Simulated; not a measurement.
# Sb2FeDy6, PBE: a self-consistent calculation at fixed positions

Program: an electronic-structure code (development build), plane waves with its own PAW datasets. The cell is strained, with displaced atoms. It was generated, and needn't be a real material.

## Input

Lengths are in Å, energies in eV and positions fractional. Keys for the starting density, mixing and convergence are left out.

```yaml
crystal:
  lattice:
    - [4.149304, 7.167255, 0.004225]
    - [-4.151057, 7.168267, 0.069736]
    - [-0.033416, 0.021781, 4.17032]
  atoms:
    - { symbol: Sb, position: [0.334711, 0.33543, 0.959306] }
    - { symbol: Sb, position: [0.635145, 0.685275, 0.995013] }
    - { symbol: Fe, position: [0.042925, 0.984859, 0.458873] }
    - { symbol: Dy, position: [0.544018, 0.384584, 0.530248] }
    - { symbol: Dy, position: [0.436488, 0.964032, 0.508302] }
    - { symbol: Dy, position: [0.06773, 0.548684, 0.532289] }
    - { symbol: Dy, position: [0.250644, 0.777784, 0.038118] }
    - { symbol: Dy, position: [0.742865, 0.973837, 0.999211] }
    - { symbol: Dy, position: [0.000275, 0.220205, 0.017559] }
kpoints:
  mp_grid: { grid: [3, 3, 4], shift: [0.5, 0.5, 0.0] }
magnetization:
  spin_polarized: false
scf:
  occupations: { method: fermi_dirac }
  lower_state_search: "off"
hamiltonian:
  pseudopotentials: { kind: paw }
  xc: pbe
basis:
  ecutwfc: 420
```

## Result

- Free energy: -81062.7663 eV per cell, -9006.9740 eV per atom (its zero depends on the PAW datasets)
- Energy extrapolated to zero smearing: -81060.5591 eV per cell
- Valence electrons: 166
- k-points at the start of the run: 19
- Spin: not polarised

Electrons near each atom are the smooth valence density's integral over a sphere (radii in Å: Sb 1.40, Fe 1.40, Dy 1.40). The spheres may overlap, only waves up to 11 Å⁻¹ are summed, and the values aren't ionic charges.

| Atom | Electrons |
|---|---|
| Sb 1 | 13.48 |
| Sb 2 | 13.32 |
| Fe 3 | 15.63 |
| Dy 4 | 17.99 |
| Dy 5 | 17.99 |
| Dy 6 | 17.97 |
| Dy 7 | 18.11 |
| Dy 8 | 17.94 |
| Dy 9 | 17.98 |

Long-wave Fourier components of the smooth valence density, as its integral over the cell times exp(-iG·r), in electrons:

| h k l | d, Å | Re | Im |
|---|---|---|---|
| 0 1 0 | 7.183 | 14.0 | 2.79 |
| 1 0 0 | 7.182 | -1.68 | -15.2 |
| 1 1 0 | 7.168 | 8.16 | 3.05 |
| 0 0 1 | 4.170 | 9.11 | 1.32 |
| 1 -1 0 | 4.150 | 2.01 | 12.7 |
| 1 2 0 | 4.141 | 13.1 | -17.7 |
| 2 1 0 | 4.141 | 6.00 | -12.5 |
| 0 1 1 | 3.636 | 12.5 | -5.94 |
| 1 1 1 | 3.621 | -6.13 | -16.6 |
| 1 0 -1 | 3.620 | 5.24 | 17.2 |
| 1 0 1 | 3.593 | 2.17 | 3.33 |
| 0 2 0 | 3.591 | 13.4 | 20.4 |
| 2 0 0 | 3.591 | 21.7 | -16.9 |
| 1 1 -1 | 3.588 | 8.77 | 0.59 |

This state isn't known to be the ground state.
